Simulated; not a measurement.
# F6Rb2KCr, LDA: a self-consistent calculation at fixed positions

Program: an electronic-structure code (development build), plane waves with its own PAW datasets. The cell is disordered. It was generated, and needn't be a real material.

## Input

Lengths are in Å, energies in eV and positions fractional. Keys for the starting density, mixing and convergence are left out.

```yaml
crystal:
  lattice:
    - [4.748034, -0.060556, 0.406721]
    - [-0.094065, 6.362577, -0.867659]
    - [-0.253582, 1.075673, 5.644657]
  atoms:
    - { symbol: F, position: [0.866794, 0.089789, 0.536698] }
    - { symbol: F, position: [0.160902, 0.66241, 0.183319] }
    - { symbol: F, position: [0.373181, 0.83746, 0.860236] }
    - { symbol: F, position: [0.453848, 0.48907, 0.935555] }
    - { symbol: F, position: [0.005659, 0.340207, 0.20833] }
    - { symbol: F, position: [0.318743, 0.770091, 0.531775] }
    - { symbol: Rb, position: [0.965172, 0.532501, 0.794627] }
    - { symbol: Rb, position: [0.497795, 0.393853, 0.37323] }
    - { symbol: K, position: [0.776479, 0.921839, 0.161487] }
    - { symbol: Cr, position: [0.303897, 0.150012, 0.94887] }
kpoints:
  mp_grid: { grid: [4, 3, 3], shift: [0.5, 0.5, 0.0] }
magnetization:
  spin_polarized: false
scf:
  occupations: { method: fermi_dirac, width: 0.0259 }
  lower_state_search: "off"
hamiltonian:
  pseudopotentials: { kind: paw }
  xc: lda
basis:
  ecutwfc: 420
```

## Result

- Free energy: -15918.6561 eV per cell, -1591.8656 eV per atom (its zero depends on the PAW datasets)
- Energy extrapolated to zero smearing: -15918.6120 eV per cell
- Valence electrons: 83
- k-points at the start of the run: 18
- Spin: not polarised

Electrons near each atom are the smooth valence density's integral over a sphere (radii in Å: F 0.96, Rb 1.40, K 1.40, Cr 1.40). The spheres may overlap, only waves up to 11 Å⁻¹ are summed, and the values aren't ionic charges.

| Atom | Electrons |
|---|---|
| F 1 | 6.57 |
| F 2 | 6.57 |
| F 3 | 6.53 |
| F 4 | 6.62 |
| F 5 | 6.59 |
| F 6 | 6.52 |
| Rb 7 | 7.54 |
| Rb 8 | 7.52 |
| K 9 | 7.87 |
| Cr 10 | 12.65 |

Long-wave Fourier components of the smooth valence density, as its integral over the cell times exp(-iG·r), in electrons:

| h k l | d, Å | Re | Im |
|---|---|---|---|
| 0 1 0 | 6.408 | -2.69 | -1.05 |
| 0 0 1 | 5.739 | 13.9 | -2.68 |
| 1 0 0 | 4.758 | -1.84 | -15.9 |
| 0 1 1 | 4.397 | -4.15 | -0.37 |
| 0 1 -1 | 4.163 | 1.64 | -5.66 |
| 1 -1 0 | 3.897 | -4.93 | 6.45 |
| 1 1 0 | 3.748 | 4.40 | 1.18 |
| 1 0 1 | 3.737 | 1.70 | -18.3 |
| 1 0 -1 | 3.594 | -10.1 | -4.09 |
| 1 1 1 | 3.233 | -6.56 | -3.61 |
| 1 -1 -1 | 3.225 | -1.41 | -5.39 |
| 1 -1 1 | 3.223 | 13.6 | -10.4 |
| 0 2 0 | 3.204 | 0.32 | 0.08 |
| 1 1 -1 | 3.051 | -27.6 | 0.70 |

This state isn't known to be the ground state.
